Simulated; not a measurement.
# K4P4Na2In2, a composed functional: a self-consistent calculation at fixed positions

Program: an electronic-structure code (development build), plane waves with its own PAW datasets. The cell is a slab in vacuum. It was generated, and needn't be a real material.

## Input

Lengths are in Å, energies in eV and positions fractional. Keys for the starting density, mixing and convergence are left out.

```yaml
crystal:
  lattice:
    - [6.738384, 0.0, 0.0]
    - [3.410005, 8.430798, 0.0]
    - [0.0, 0.0, 23.00942775]
  atoms:
    - { symbol: K, position: [0.448058, 0.598582, 0.40563492] }
    - { symbol: K, position: [0.674116, 0.183646, 0.5215597] }
    - { symbol: K, position: [0.077937, 0.33661, 0.36941379] }
    - { symbol: K, position: [0.054238, 0.384925, 0.56399349] }
    - { symbol: P, position: [0.729634, 0.85573, 0.63058621] }
    - { symbol: P, position: [0.518705, 0.551084, 0.57080654] }
    - { symbol: P, position: [0.877065, 0.702101, 0.44263147] }
    - { symbol: P, position: [0.345105, 0.013528, 0.486557] }
    - { symbol: Na, position: [0.15299, 0.775154, 0.5377455] }
    - { symbol: Na, position: [0.98856, 0.005146, 0.4098092] }
    - { symbol: In, position: [0.49419, 0.992088, 0.39625526] }
    - { symbol: In, position: [0.600386, 0.764869, 0.52435279] }
kpoints:
  mp_grid: { grid: [3, 2, 1], shift: [0.0, 0.0, 0.0] }
magnetization:
  spin_polarized: false
scf:
  occupations: { method: gaussian, width: 0.0246 }
  lower_state_search: "off"
hamiltonian:
  pseudopotentials: { kind: paw }
  xc: { exchange: slater, correlation: lyp }
efield:
  axis: 3
  dipole_correction: true
  amplitude: 0.217
basis:
  ecutwfc: 420
```

## Result

- Free energy: -22457.7987 eV per cell, -1871.4832 eV per atom (its zero depends on the PAW datasets)
- Energy extrapolated to zero smearing: -22457.7943 eV per cell
- Valence electrons: 100
- k-points at the start of the run: 4
- Spin: not polarised

Electrons near each atom are the smooth valence density's integral over a sphere (radii in Å: K 1.40, P 1.39, Na 1.40, In 1.40). The spheres may overlap, only waves up to 11 Å⁻¹ are summed, and the values aren't ionic charges.

| Atom | Electrons |
|---|---|
| K 1 | 7.80 |
| K 2 | 7.81 |
| K 3 | 7.80 |
| K 4 | 7.78 |
| P 5 | 3.84 |
| P 6 | 4.18 |
| P 7 | 4.17 |
| P 8 | 4.54 |
| Na 9 | 8.32 |
| Na 10 | 8.25 |
| In 11 | 11.57 |
| In 12 | 11.67 |

Long-wave Fourier components of the smooth valence density, as its integral over the cell times exp(-iG·r), in electrons:

| h k l | d, Å | Re | Im |
|---|---|---|---|
| 0 0 1 | 23.009 | -86.8 | -11.7 |
| 0 0 2 | 11.505 | 54.1 | 15.8 |
| 0 1 0 | 8.431 | 11.1 | 14.8 |
| 0 1 1 | 7.916 | -14.1 | -20.8 |
| 0 1 -1 | 7.916 | -4.96 | -8.05 |
| 0 0 3 | 7.670 | -17.8 | -8.95 |
| 0 1 2 | 6.800 | 11.3 | 25.0 |
| 0 1 -2 | 6.800 | 0.43 | 1.58 |
| 1 1 0 | 6.268 | -10.8 | -9.21 |
| 1 0 0 | 6.247 | -8.51 | 2.40 |
| 1 1 1 | 6.047 | 3.47 | 10.2 |
| 1 1 -1 | 6.047 | 11.2 | 5.46 |
| 1 0 1 | 6.029 | 2.82 | -1.88 |
| 1 0 -1 | 6.029 | 13.7 | -3.22 |

This state isn't known to be the ground state.
